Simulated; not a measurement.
# Si2S2Zr2, r2SCAN +U: a self-consistent calculation at fixed positions

Program: an electronic-structure code (development build), plane waves with its own PAW datasets. The cell is a known structure type with other elements put in, at an estimated volume. It was generated, and needn't be a real material.

## Input

Lengths are in Å, energies in eV and positions fractional. Keys for the starting density, mixing and convergence are left out.

```yaml
crystal:
  lattice:
    - [3.533976, 0.0, 0.0]
    - [0.0, 3.533976, 0.0]
    - [0.0, 0.0, 8.152329]
  atoms:
    - { symbol: Si, position: [0.0, 0.0, 0.0] }
    - { symbol: Si, position: [0.5, 0.5, 0.0] }
    - { symbol: S, position: [0.5, 0.0, 0.6219] }
    - { symbol: S, position: [0.0, 0.5, 0.3781] }
    - { symbol: Zr, position: [0.5, 0.0, 0.2574] }
    - { symbol: Zr, position: [0.0, 0.5, 0.7426] }
kpoints:
  mp_grid: { grid: [5, 5, 3], shift: [0.5, 0.5, 0.0] }
magnetization:
  spin_polarized: false
scf:
  occupations: { method: fermi_dirac, width: 0.0755 }
  lower_state_search: "off"
hamiltonian:
  pseudopotentials: { kind: paw }
  xc: r2scan
  hubbard:
    projectors: all-electron-ortho-atomic
    sites: [{ species: Zr, l: d, u_eff: 4.28 }]
basis:
  ecutwfc: 500
```

## Result

- Free energy: -11479.0503 eV per cell, -1913.1750 eV per atom (its zero depends on the PAW datasets)
- Energy extrapolated to zero smearing: -11479.0351 eV per cell
- Valence electrons: 44
- k-points at the start of the run: 12
- Spin: not polarised

Electrons near each atom are the smooth valence density's integral over a sphere (radii in Å: Si 1.40, S 1.32, Zr 1.40). The spheres may overlap, only waves up to 11 Å⁻¹ are summed, and the values aren't ionic charges.

| Atom | Electrons |
|---|---|
| Si 1 | 3.78 |
| Si 2 | 3.78 |
| S 3 | 5.53 |
| S 4 | 5.53 |
| Zr 5 | 9.98 |
| Zr 6 | 9.98 |

Eigenvalues of the Hubbard occupation matrices (for one spin):

- Zr 5 4d: 0.21 0.23 0.29 0.34 0.34
- Zr 6 4d: 0.21 0.23 0.29 0.34 0.34

Long-wave Fourier components of the smooth valence density, as its integral over the cell times exp(-iG·r), in electrons:

| h k l | d, Å | Re | Im |
|---|---|---|---|
| 0 0 1 | 8.152 | -1.93 | 0.00 |
| 0 0 2 | 4.076 | -11.1 | 0.00 |
| 0 1 1 | 3.242 | 0.00 | -8.52 |
| 0 1 -1 | 3.242 | 0.00 | 8.52 |
| 1 0 1 | 3.242 | 0.00 | 8.52 |
| 1 0 -1 | 3.242 | 0.00 | -8.52 |
| 0 0 3 | 2.717 | 5.68 | 0.00 |
| 0 1 2 | 2.670 | 0.00 | -3.48 |
| 0 1 -2 | 2.670 | 0.00 | 3.48 |
| 1 0 2 | 2.670 | 0.00 | 3.48 |
| 1 0 -2 | 2.670 | 0.00 | -3.48 |
| 1 1 0 | 2.499 | -11.7 | 0.00 |
| 1 -1 0 | 2.499 | -11.7 | 0.00 |
| 1 1 1 | 2.389 | 3.58 | 0.00 |

This state isn't known to be the ground state.
